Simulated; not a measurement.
# C2Te2Se, PBE0: a self-consistent calculation at fixed positions

Program: an electronic-structure code (development build), plane waves with its own PAW datasets. The cell is a known structure type with other elements put in, at an estimated volume. It was generated, and needn't be a real material.

## Input

Lengths are in Å, energies in eV and positions fractional. Keys for the starting density, mixing and convergence are left out.

```yaml
crystal:
  lattice:
    - [1.841869, 3.190207, 0.0]
    - [-1.841869, 3.190207, 0.0]
    - [0.0, -2.126805, 8.777465]
  atoms:
    - { symbol: C, position: [0.3942, 0.3942, 0.1826] }
    - { symbol: C, position: [0.6058, 0.6058, 0.8174] }
    - { symbol: Te, position: [0.7854, 0.7854, 0.3562] }
    - { symbol: Te, position: [0.2146, 0.2146, 0.6438] }
    - { symbol: Se, position: [0.0, 0.0, 0.0] }
kpoints:
  mp_grid: { grid: [4, 4, 1], shift: [0, 0, 0] }
magnetization:
  spin_polarized: false
scf:
  occupations: { method: fermi_dirac }
hamiltonian:
  pseudopotentials: { kind: paw }
  xc: pbe0
basis:
  ecutwfc: 420
```

## Result

The hybrid ran on the mesh above. Its free energy and density were then corrected to a 6×6×2 mesh, by adding the change that a PBE run showed between the two meshes.

- Free energy: -19928.6658 eV per cell, -3985.7332 eV per atom (its zero depends on the PAW datasets)
- Valence electrons: 56
- k-points at the start of the run: 7
- Spin: not polarised

Electrons near each atom are the smooth valence density's integral over a sphere (radii in Å: C 1.06, Te 1.40, Se 1.40). The spheres may overlap, only waves up to 11 Å⁻¹ are summed, and the values aren't ionic charges.

| Atom | Electrons |
|---|---|
| C 1 | 3.11 |
| C 2 | 3.11 |
| Te 3 | 13.87 |
| Te 4 | 13.87 |
| Se 5 | 14.56 |

Long-wave Fourier components of the smooth valence density, as its integral over the cell times exp(-iG·r), in electrons:

| h k l | d, Å | Re | Im |
|---|---|---|---|
| 0 0 1 | 8.777 | -0.09 | 0.00 |
| 0 0 2 | 4.389 | 3.44 | 0.00 |
| 0 1 0 | 3.167 | 11.7 | 0.00 |
| 1 0 0 | 3.167 | 11.7 | 0.00 |
| 1 1 -1 | 3.167 | 11.8 | 0.00 |
| 0 1 -1 | 3.100 | -5.17 | 0.00 |
| 1 0 -1 | 3.100 | -5.17 | 0.00 |
| 1 1 0 | 3.100 | -5.17 | 0.00 |
| 0 0 3 | 2.926 | 23.0 | 0.00 |
| 0 1 1 | 2.871 | 18.0 | 0.00 |
| 1 0 1 | 2.871 | 18.0 | 0.00 |
| 1 1 -2 | 2.871 | 18.1 | 0.00 |
| 0 1 -2 | 2.729 | 29.2 | 0.00 |
| 1 0 -2 | 2.729 | 29.2 | 0.00 |

This state isn't known to be the ground state.
